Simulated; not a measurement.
# Sm4H8, PBE: a self-consistent calculation at fixed positions

Program: an electronic-structure code (development build), plane waves with its own PAW datasets. The cell is strained, with displaced atoms. It was generated, and needn't be a real material.

## Input

Lengths are in Å, energies in eV and positions fractional. Keys for the starting density, mixing and convergence are left out.

```yaml
crystal:
  lattice:
    - [-2.777972, 2.525741, 5.47988]
    - [2.547996, -2.726042, 5.465043]
    - [2.732502, 2.69541, -0.107569]
  atoms:
    - { symbol: Sm, position: [0.986305, 0.985609, 0.010978] }
    - { symbol: Sm, position: [0.995539, 0.541522, 0.456382] }
    - { symbol: Sm, position: [0.509279, 0.001705, 0.499279] }
    - { symbol: Sm, position: [0.504647, 0.489477, 0.027183] }
    - { symbol: H, position: [0.110803, 0.118531, 0.483788] }
    - { symbol: H, position: [0.090674, 0.68095, 0.000678] }
    - { symbol: H, position: [0.643737, 0.110131, 0.010703] }
    - { symbol: H, position: [0.612247, 0.65336, 0.471179] }
    - { symbol: H, position: [0.387227, 0.352006, 0.514178] }
    - { symbol: H, position: [0.361753, 0.869856, 0.978681] }
    - { symbol: H, position: [0.894376, 0.384129, 0.032448] }
    - { symbol: H, position: [0.84871, 0.877658, 0.535072] }
kpoints:
  mp_grid: { grid: [3, 3, 5], shift: [0.5, 0.5, 0.0] }
magnetization:
  spin_polarized: false
scf:
  occupations: { method: fermi_dirac }
  lower_state_search: "off"
hamiltonian:
  pseudopotentials: { kind: paw }
  xc: pbe
basis:
  ecutwfc: 420
```

## Result

- Free energy: -33092.9836 eV per cell, -2757.7486 eV per atom (its zero depends on the PAW datasets)
- Energy extrapolated to zero smearing: -33091.5751 eV per cell
- Valence electrons: 72
- k-points at the start of the run: 23
- Spin: not polarised

Electrons near each atom are the smooth valence density's integral over a sphere (radii in Å: Sm 1.40, H 0.66). The spheres may overlap, only waves up to 11 Å⁻¹ are summed, and the values aren't ionic charges.

| Atom | Electrons |
|---|---|
| Sm 1 | 13.80 |
| Sm 2 | 13.72 |
| Sm 3 | 13.72 |
| Sm 4 | 13.66 |
| H 5 | 0.65 |
| H 6 | 0.74 |
| H 7 | 0.70 |
| H 8 | 0.69 |
| H 9 | 0.68 |
| H 10 | 0.66 |
| H 11 | 0.67 |
| H 12 | 0.73 |

Long-wave Fourier components of the smooth valence density, as the integral over the cell of the density times exp(-iG·r), in electrons:

| h k l | d, Å | Re | Im |
|---|---|---|---|
| 1 0 0 | 6.182 | 0.19 | 3.00 |
| 0 1 0 | 6.163 | 1.02 | 4.05 |
| 1 1 0 | 5.466 | 0.08 | 6.58 |
| 0 0 1 | 3.833 | 0.23 | -5.57 |
| 1 -1 0 | 3.740 | 0.50 | -3.58 |
| 1 0 -1 | 3.322 | 0.53 | 1.90 |
| 0 1 -1 | 3.285 | -0.96 | -5.36 |
| 2 1 0 | 3.280 | -0.68 | 2.57 |
| 1 2 0 | 3.272 | -1.13 | -1.84 |
| 0 1 1 | 3.226 | -0.17 | 1.92 |
| 1 1 -1 | 3.224 | 36.0 | -0.98 |
| 1 0 1 | 3.197 | 1.19 | -1.33 |
| 2 0 0 | 3.091 | 35.7 | 0.50 |
| 0 2 0 | 3.082 | 33.3 | -1.64 |

This state isn't known to be the ground state. Spin polarisation was switched off, and a magnetic state may lie much lower.
